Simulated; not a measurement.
# Ga4, r2SCAN: a self-consistent calculation at fixed positions

Program: an electronic-structure code (development build), plane waves with its own PAW datasets. The cell matches entry 9008562 of the Crystallography Open Database, at 1.024 times its volume per atom.

## Input

Lengths are in Å, energies in eV and positions fractional. Keys for the starting density, mixing and convergence are left out.

```yaml
crystal:
  lattice:
    - [-2.27286363, 0.0, 3.85208236]
    - [0.0, -4.55177385, 0.0]
    - [2.27286363, 0.0, 3.85208236]
  atoms:
    - { symbol: Ga, position: [0.1525, 0.9215, 0.1525] }
    - { symbol: Ga, position: [0.6525, 0.5785, 0.6525] }
    - { symbol: Ga, position: [0.8475, 0.0785, 0.8475] }
    - { symbol: Ga, position: [0.3475, 0.4215, 0.3475] }
kpoints:
  mp_grid: { grid: [5, 4, 5], shift: [0.0, 0.5, 0.0] }
magnetization:
  spin_polarized: false
scf:
  occupations: { method: fermi_dirac, width: 0.0535 }
  lower_state_search: "off"
hamiltonian:
  pseudopotentials: { kind: paw }
  xc: r2scan
basis:
  ecutwfc: 500
```

## Result

- Free energy: -15160.9595 eV per cell, -3790.2399 eV per atom (its zero depends on the PAW datasets)
- Energy extrapolated to zero smearing: -15160.9537 eV per cell
- Valence electrons: 52
- k-points at the start of the run: 18
- Spin: not polarised

Electrons near each atom are the smooth valence density's integral over a sphere (radii in Å: Ga 1.40). The spheres may overlap, only waves up to 11 Å⁻¹ are summed, and the values aren't ionic charges.

| Atom | Electrons |
|---|---|
| Ga 1 | 12.01 |
| Ga 2 | 12.01 |
| Ga 3 | 12.01 |
| Ga 4 | 12.01 |

Long-wave Fourier components of the smooth valence density, as its integral over the cell times exp(-iG·r), in electrons:

| h k l | d, Å | Re | Im |
|---|---|---|---|
| 1 0 1 | 3.852 | -13.8 | 0.00 |
| 0 1 1 | 2.968 | 18.3 | 0.00 |
| 0 1 -1 | 2.968 | 18.3 | 0.00 |
| 1 1 0 | 2.968 | 18.3 | 0.00 |
| 1 -1 0 | 2.968 | 18.3 | 0.00 |
| 1 1 1 | 2.940 | 16.0 | 0.00 |
| 1 -1 1 | 2.940 | -16.0 | 0.00 |
| 0 2 0 | 2.276 | 16.9 | 0.00 |
| 1 0 -1 | 2.273 | 30.5 | 0.00 |
| 1 1 2 | 2.007 | -23.5 | 0.00 |
| 1 -1 2 | 2.007 | -23.5 | 0.00 |
| 2 1 1 | 2.007 | -23.5 | 0.00 |
| 2 -1 1 | 2.007 | -23.5 | 0.00 |
| 0 2 1 | 1.968 | 18.6 | 0.00 |

This state isn't known to be the ground state.
